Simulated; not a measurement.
# Ni4Er2, PBE: a self-consistent calculation at fixed positions

Program: an electronic-structure code (development build), plane waves with its own PAW datasets. The cell is a known structure type with other elements put in, then strained and with its atoms displaced. It was generated, and needn't be a real material.

## Input

Lengths are in Å, energies in eV and positions fractional. Keys for the starting density, mixing and convergence are left out.

```yaml
crystal:
  lattice:
    - [-0.036856, 3.776005, 3.628439]
    - [3.46094, -0.027731, 3.619314]
    - [3.469507, 3.775447, -0.036299]
  atoms:
    - { symbol: Ni, position: [0.629267, 0.624488, 0.609232] }
    - { symbol: Ni, position: [0.076701, 0.646639, 0.613827] }
    - { symbol: Ni, position: [0.547951, 0.659265, 0.129412] }
    - { symbol: Ni, position: [0.609446, 0.157784, 0.644974] }
    - { symbol: Er, position: [0.983816, 0.991661, 0.038491] }
    - { symbol: Er, position: [0.276708, 0.26377, 0.269569] }
kpoints:
  mp_grid: { grid: [4, 4, 4], shift: [0.0, 0.0, 0.5] }
magnetization:
  spin_polarized: false
scf:
  occupations: { method: fermi_dirac }
  lower_state_search: "off"
hamiltonian:
  pseudopotentials: { kind: paw }
  xc: pbe
basis:
  ecutwfc: 420
```

## Result

- Free energy: -47532.5717 eV per cell, -7922.0953 eV per atom (its zero depends on the PAW datasets)
- Energy extrapolated to zero smearing: -47531.9446 eV per cell
- Valence electrons: 116
- k-points at the start of the run: 32
- Spin: not polarised

Electrons near each atom are the smooth valence density's integral over a sphere (radii in Å: Ni 1.38, Er 1.40). The spheres may overlap, only waves up to 11 Å⁻¹ are summed, and the values aren't ionic charges.

| Atom | Electrons |
|---|---|
| Ni 1 | 17.67 |
| Ni 2 | 17.65 |
| Ni 3 | 17.69 |
| Ni 4 | 17.62 |
| Er 5 | 20.15 |
| Er 6 | 20.19 |

Long-wave Fourier components of the smooth valence density, as its integral over the cell times exp(-iG·r), in electrons:

| h k l | d, Å | Re | Im |
|---|---|---|---|
| 1 0 0 | 4.213 | -9.35 | 3.13 |
| 0 0 1 | 4.211 | -7.83 | -0.46 |
| 0 1 0 | 4.196 | -4.41 | 6.96 |
| 1 1 1 | 4.155 | 4.49 | -8.26 |
| 1 0 1 | 3.789 | -10.9 | -0.09 |
| 1 1 0 | 3.642 | 3.06 | 6.85 |
| 0 1 1 | 3.483 | 8.87 | -0.80 |
| 0 1 -1 | 2.635 | 25.8 | 3.90 |
| 2 1 1 | 2.616 | 22.9 | -7.12 |
| 1 -1 0 | 2.575 | 24.8 | -1.82 |
| 1 1 2 | 2.554 | 22.7 | -15.8 |
| 1 0 -1 | 2.534 | 26.4 | -4.01 |
| 1 2 1 | 2.501 | 25.2 | -0.27 |
| 1 -1 1 | 2.265 | 32.4 | -17.1 |

This state isn't known to be the ground state.
